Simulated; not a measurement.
# F3Cs2HAg, PBE: a self-consistent calculation at fixed positions

Program: an electronic-structure code (development build), plane waves with its own PAW datasets. The cell is a crystal's, with a point defect. It was generated, and needn't be a real material.

## Input

Lengths are in Å, energies in eV and positions fractional. Keys for the starting density, mixing and convergence are left out.

```yaml
crystal:
  lattice:
    - [-0.053069, 4.613543, -0.040394]
    - [4.604957, -0.053069, 0.166199]
    - [2.018501, 2.342808, -7.115702]
  atoms:
    - { symbol: F, position: [0.133305, 0.169384, 0.694714] }
    - { symbol: F, position: [0.86322, 0.871938, 0.299381] }
    - { symbol: Cs, position: [0.362711, 0.36864, 0.276232] }
    - { symbol: Cs, position: [0.645078, 0.688236, 0.691691] }
    - { symbol: F, position: [0.519557, 0.023531, 0.988089] }
    - { symbol: H, position: [0.997035, 0.513238, 0.026663] }
    - { symbol: Ag, position: [0.017656, 0.065973, 0.955642] }
kpoints:
  mp_grid: { grid: [4, 4, 3], shift: [0.5, 0.5, 0.5] }
magnetization:
  spin_polarized: false
scf:
  occupations: { method: fermi_dirac }
  lower_state_search: "off"
hamiltonian:
  pseudopotentials: { kind: paw }
  xc: pbe
basis:
  ecutwfc: 420
```

## Result

- Free energy: -21374.7679 eV per cell, -3053.5383 eV per atom (its zero depends on the PAW datasets)
- Energy extrapolated to zero smearing: -21374.7166 eV per cell
- Valence electrons: 59
- k-points at the start of the run: 24
- Spin: not polarised

Electrons near each atom are the smooth valence density's integral over a sphere (radii in Å: F 0.96, Cs 1.40, H 0.66, Ag 1.40). The spheres may overlap, only waves up to 11 Å⁻¹ are summed, and the values aren't ionic charges.

| Atom | Electrons |
|---|---|
| F 1 | 6.74 |
| F 2 | 6.63 |
| Cs 3 | 6.69 |
| Cs 4 | 6.70 |
| F 5 | 6.66 |
| H 6 | 0.54 |
| Ag 7 | 18.12 |

Long-wave Fourier components of the smooth valence density, as its integral over the cell times exp(-iG·r), in electrons:

| h k l | d, Å | Re | Im |
|---|---|---|---|
| 0 0 1 | 7.164 | 16.4 | 4.59 |
| 0 1 0 | 4.470 | 21.6 | -7.04 |
| 1 0 1 | 4.411 | 9.96 | 2.41 |
| 1 0 0 | 4.370 | 11.7 | -0.62 |
| 0 1 1 | 4.287 | 20.9 | -2.64 |
| 0 0 2 | 3.582 | 2.21 | 6.39 |
| 0 1 -1 | 3.437 | 11.4 | -10.4 |
| 1 0 2 | 3.345 | 2.40 | 6.08 |
| 1 -1 0 | 3.292 | 24.7 | 6.48 |
| 1 0 -1 | 3.291 | 3.19 | -4.54 |
| 1 1 1 | 3.220 | 24.6 | -3.81 |
| 0 1 2 | 3.199 | 13.1 | 3.28 |
| 1 -1 1 | 3.065 | -2.41 | 5.16 |
| 1 1 0 | 2.981 | 0.62 | -4.09 |

This state isn't known to be the ground state.
